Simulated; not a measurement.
# Mo2CuClO2, HSE06: a self-consistent calculation at fixed positions

Program: an electronic-structure code (development build), plane waves with its own PAW datasets. The cell is a known structure type with other elements put in, then strained and with its atoms displaced. It was generated, and needn't be a real material.

## Input

Lengths are in Å, energies in eV and positions fractional. Keys for the starting density, mixing and convergence are left out.

```yaml
crystal:
  lattice:
    - [1.932274, 3.138375, -0.025]
    - [-1.916201, 3.129096, -0.015152]
    - [-0.02735, -2.140932, 8.405417]
  atoms:
    - { symbol: Mo, position: [0.242009, 0.260631, 0.75942], spin: 2.0 }
    - { symbol: Mo, position: [0.74078, 0.758225, 0.236273], spin: -2.0 }
    - { symbol: Cu, position: [0.50747, 0.49247, 0.500678], spin: -1.0 }
    - { symbol: Cl, position: [0.991321, 0.00235, 0.996504] }
    - { symbol: O, position: [0.444845, 0.437154, 0.316191] }
    - { symbol: O, position: [0.58187, 0.570752, 0.69202] }
kpoints:
  mp_grid: { grid: [3, 3, 1], shift: [0, 0, 0] }
magnetization:
  spin_polarized: true
scf:
  occupations: { method: fermi_dirac }
hamiltonian:
  pseudopotentials: { kind: paw }
  xc: hse06
total_charge: -1
basis:
  ecutwfc: 420
```

## Result

The hybrid ran on the mesh above. Its free energy and density were then corrected to a 6×6×2 mesh, by adding the change that a PBE run showed between the two meshes.

- Free energy: -18737.8203 eV per cell, -3122.9701 eV per atom (its zero depends on the PAW datasets)
- Valence electrons: 67
- k-points at the start of the run: 5
- Spin: collinear
- Total spin moment of the cell: about -0.4 μB

Electrons near each atom are the smooth valence density's integral over a sphere (radii in Å: Mo 1.40, Cu 1.40, Cl 1.28, O 0.95). The spheres may overlap, only waves up to 11 Å⁻¹ are summed, and the values aren't ionic charges. The spin moments are the program's own, from other spheres that don't overlap.

| Atom | Electrons | Spin moment, μB |
|---|---|---|
| Mo 1 | 12.52 | 2.41 |
| Mo 2 | 12.50 | -2.49 |
| Cu 3 | 21.03 | 0.01 |
| Cl 4 | 6.32 | 0.00 |
| O 5 | 5.99 | -0.05 |
| O 6 | 5.92 | 0.05 |

Long-wave Fourier components of the smooth valence density, as its integral over the cell times exp(-iG·r), in electrons:

| h k l | d, Å | Re | Im |
|---|---|---|---|
| 0 0 1 | 8.391 | -14.4 | 0.37 |
| 0 0 2 | 4.196 | -6.01 | -0.09 |
| 1 0 0 | 3.254 | -19.8 | 1.60 |
| 0 1 0 | 3.244 | -19.9 | -0.54 |
| 1 0 -1 | 3.189 | 9.03 | -1.62 |
| 0 1 -1 | 3.169 | 8.98 | 1.85 |
| 1 1 -1 | 3.114 | -20.7 | 0.72 |
| 1 1 0 | 3.032 | 8.33 | -0.44 |
| 0 1 1 | 2.901 | 32.4 | -0.02 |
| 1 0 1 | 2.900 | 32.3 | 0.62 |
| 1 1 -2 | 2.819 | 32.4 | -0.39 |
| 0 0 3 | 2.797 | -6.24 | -0.32 |
| 1 0 -2 | 2.766 | -9.84 | 0.40 |
| 0 1 -2 | 2.747 | -9.66 | -0.71 |

This state isn't known to be the ground state.
